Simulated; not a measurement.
# O7SrAl2B2, PBE: a self-consistent calculation at fixed positions

Program: an electronic-structure code (development build), plane waves with its own PAW datasets. The cell is strained, with displaced atoms. It was generated, and needn't be a real material.

## Input

Lengths are in Å, energies in eV and positions fractional. Keys for the starting density, mixing and convergence are left out.

```yaml
crystal:
  lattice:
    - [2.509278, 4.327856, -0.053424]
    - [-2.53762, 4.34422, 0.133857]
    - [-0.29526, -2.815134, 7.704408]
  atoms:
    - { symbol: O, position: [0.499606, 0.494848, 0.503125] }
    - { symbol: O, position: [0.323017, 0.963005, 0.800215] }
    - { symbol: O, position: [0.526291, 0.322522, 0.799013] }
    - { symbol: O, position: [0.944987, 0.517551, 0.798695] }
    - { symbol: O, position: [0.49398, 0.049844, 0.206219] }
    - { symbol: O, position: [0.048667, 0.676733, 0.205911] }
    - { symbol: O, position: [0.672942, 0.48273, 0.202074] }
    - { symbol: Sr, position: [0.00431, 0.000415, 0.999002] }
    - { symbol: Al, position: [0.57484, 0.572071, 0.702196] }
    - { symbol: Al, position: [0.438368, 0.428696, 0.291934] }
    - { symbol: B, position: [0.731969, 0.727084, 0.193811] }
    - { symbol: B, position: [0.261819, 0.27407, 0.795883] }
kpoints:
  mp_grid: { grid: [4, 4, 3], shift: [0.5, 0.0, 0.0] }
magnetization:
  spin_polarized: false
scf:
  occupations: { method: methfessel_paxton, width: 0.0421 }
  lower_state_search: "off"
hamiltonian:
  pseudopotentials: { kind: paw }
  xc: pbe
basis:
  ecutwfc: 420
```

## Result

- Free energy: -8918.2844 eV per cell, -743.1904 eV per atom (its zero depends on the PAW datasets)
- Energy extrapolated to zero smearing: -8918.2844 eV per cell
- Valence electrons: 64
- k-points at the start of the run: 24
- Spin: not polarised

Electrons near each atom are the smooth valence density's integral over a sphere (radii in Å: O 0.95, Sr 1.40, Al 1.40, B 1.15). The spheres may overlap, only waves up to 11 Å⁻¹ are summed, and the values aren't ionic charges.

| Atom | Electrons |
|---|---|
| O 1 | 5.98 |
| O 2 | 5.85 |
| O 3 | 5.88 |
| O 4 | 5.92 |
| O 5 | 5.87 |
| O 6 | 5.90 |
| O 7 | 5.91 |
| Sr 8 | 8.04 |
| Al 9 | 5.22 |
| Al 10 | 4.98 |
| B 11 | 4.48 |
| B 12 | 4.44 |

Long-wave Fourier components of the smooth valence density, as its integral over the cell times exp(-iG·r), in electrons:

| h k l | d, Å | Re | Im |
|---|---|---|---|
| 0 0 1 | 7.714 | 13.1 | 0.07 |
| 0 1 0 | 4.349 | -6.60 | -0.61 |
| 1 1 -1 | 4.247 | -7.30 | -0.32 |
| 1 0 0 | 4.227 | -6.67 | 0.70 |
| 1 0 -1 | 4.145 | 3.59 | -0.04 |
| 1 1 0 | 4.085 | 3.59 | 0.11 |
| 0 1 -1 | 3.986 | 2.92 | 0.01 |
| 0 0 2 | 3.857 | -18.4 | 0.31 |
| 0 1 1 | 3.618 | 16.7 | 0.03 |
| 1 1 -2 | 3.439 | 15.5 | 0.13 |
| 1 0 1 | 3.383 | 15.3 | 0.25 |
| 1 0 -2 | 3.261 | 0.72 | -1.00 |
| 1 1 1 | 3.194 | 1.68 | -0.60 |
| 0 1 -2 | 3.062 | 0.44 | -0.38 |

This state isn't known to be the ground state.
